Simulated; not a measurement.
# Gd2Pb2Au2, PBE: a self-consistent calculation at fixed positions

Program: an electronic-structure code (development build), plane waves with its own PAW datasets. The cell is strained, with displaced atoms. It was generated, and needn't be a real material.

## Input

Lengths are in Å, energies in eV and positions fractional. Keys for the starting density, mixing and convergence are left out.

```yaml
crystal:
  lattice:
    - [-3.35536, 6.766402, 3.413386]
    - [3.333094, 0.02354, 3.34404]
    - [3.333791, 3.360995, 0.022843]
  atoms:
    - { symbol: Gd, position: [0.248921, 0.757489, 0.505816] }
    - { symbol: Gd, position: [0.756505, 0.263152, 0.512292] }
    - { symbol: Pb, position: [0.029767, 0.996561, 0.991925] }
    - { symbol: Pb, position: [0.498169, 0.468082, 0.023406] }
    - { symbol: Au, position: [0.117372, 0.367015, 0.264028] }
    - { symbol: Au, position: [0.615695, 0.89467, 0.256869] }
kpoints:
  mp_grid: { grid: [3, 5, 5], shift: [0.5, 0.5, 0.0] }
magnetization:
  spin_polarized: false
scf:
  occupations: { method: fermi_dirac }
  lower_state_search: "off"
hamiltonian:
  pseudopotentials: { kind: paw }
  xc: pbe
basis:
  ecutwfc: 420
```

## Result

- Free energy: -68764.9217 eV per cell, -11460.8203 eV per atom (its zero depends on the PAW datasets)
- Energy extrapolated to zero smearing: -68764.0630 eV per cell
- Valence electrons: 102
- k-points at the start of the run: 38
- Spin: not polarised

Electrons near each atom are the smooth valence density's integral over a sphere (radii in Å: Gd 1.40, Pb 1.40, Au 1.40). The spheres may overlap, only waves up to 11 Å⁻¹ are summed, and the values aren't ionic charges.

| Atom | Electrons |
|---|---|
| Gd 1 | 15.96 |
| Gd 2 | 15.90 |
| Pb 3 | 12.22 |
| Pb 4 | 12.20 |
| Au 5 | 18.10 |
| Au 6 | 18.04 |

Long-wave Fourier components of the smooth valence density, as its integral over the cell times exp(-iG·r), in electrons:

| h k l | d, Å | Re | Im |
|---|---|---|---|
| 1 0 0 | 7.801 | 0.43 | -2.64 |
| 1 0 1 | 4.034 | -1.69 | 0.66 |
| 0 1 1 | 4.030 | -0.45 | -1.12 |
| 0 1 0 | 4.019 | 1.45 | -3.49 |
| 2 0 0 | 3.901 | -4.12 | -30.5 |
| 1 1 1 | 3.884 | -4.93 | 31.2 |
| 0 0 1 | 3.849 | -8.40 | -27.5 |
| 1 -1 0 | 3.848 | -9.34 | 22.9 |
| 2 0 1 | 3.366 | 13.5 | -6.82 |
| 1 1 0 | 3.350 | 13.7 | -1.92 |
| 1 -1 -1 | 3.339 | 13.9 | -4.01 |
| 2 1 1 | 3.102 | -3.09 | -1.67 |
| 2 -1 0 | 3.071 | 0.74 | -3.01 |
| 1 0 -1 | 3.065 | -0.52 | -2.73 |

This state isn't known to be the ground state.
